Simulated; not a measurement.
# GeTe2Zr2, a composed functional: a self-consistent calculation at fixed positions

Program: an electronic-structure code (development build), plane waves with its own PAW datasets. The cell is a crystal's, with a point defect. It was generated, and needn't be a real material.

## Input

Lengths are in Å, energies in eV and positions fractional. Keys for the starting density, mixing and convergence are left out.

```yaml
crystal:
  lattice:
    - [3.873021, -0.011341, -0.025672]
    - [-0.011341, 3.87168, 0.016097]
    - [-0.057101, 0.035804, 8.61574]
  atoms:
    - { symbol: Ge, position: [0.487133, 0.434185, 0.990614] }
    - { symbol: Te, position: [0.016554, 0.555833, 0.617867] }
    - { symbol: Te, position: [0.603029, 0.023938, 0.328917] }
    - { symbol: Zr, position: [0.036201, 0.466679, 0.265307] }
    - { symbol: Zr, position: [0.421937, 0.079198, 0.754828] }
kpoints:
  mp_grid: { grid: [3, 3, 1], shift: [0, 0, 0] }
magnetization:
  spin_polarized: false
scf:
  occupations: { method: fermi_dirac }
hamiltonian:
  pseudopotentials: { kind: paw }
  xc:
    exchange: hjs_pbesol
    correlation: pbesol
    exx: { coeff: 0.17, omega: 0.227 }
basis:
  ecutwfc: 420
```

## Result

The hybrid ran on the mesh above. Its free energy and density were then corrected to a 5×5×2 mesh, by adding the change that a PBEsol run showed between the two meshes.

- Free energy: -26381.8333 eV per cell, -5276.3667 eV per atom (its zero depends on the PAW datasets)
- Valence electrons: 70
- k-points at the start of the run: 5
- Spin: not polarised

Electrons near each atom are the smooth valence density's integral over a sphere (radii in Å: Ge 1.40, Te 1.40, Zr 1.40). The spheres may overlap, only waves up to 11 Å⁻¹ are summed, and the values aren't ionic charges.

| Atom | Electrons |
|---|---|
| Ge 1 | 12.87 |
| Te 2 | 14.30 |
| Te 3 | 14.44 |
| Zr 4 | 10.16 |
| Zr 5 | 10.06 |

Long-wave Fourier components of the smooth valence density, as its integral over the cell times exp(-iG·r), in electrons:

| h k l | d, Å | Re | Im |
|---|---|---|---|
| 0 0 1 | 8.615 | -5.39 | -2.20 |
| 0 0 2 | 4.308 | -10.2 | 1.51 |
| 1 0 0 | 3.873 | -8.05 | -0.48 |
| 0 1 0 | 3.872 | -10.3 | -7.48 |
| 1 0 -1 | 3.550 | -23.6 | -4.19 |
| 0 1 1 | 3.542 | -8.14 | -10.0 |
| 0 1 -1 | 3.521 | -4.60 | -2.33 |
| 1 0 1 | 3.515 | -6.87 | -1.88 |
| 1 0 -2 | 2.899 | 0.27 | 15.6 |
| 0 1 2 | 2.891 | -8.45 | 15.3 |
| 0 0 3 | 2.872 | 25.0 | 9.46 |
| 0 1 -2 | 2.868 | -18.7 | -13.0 |
| 1 0 2 | 2.861 | -10.0 | -15.3 |
| 1 -1 0 | 2.746 | -14.9 | -3.17 |

This state isn't known to be the ground state.
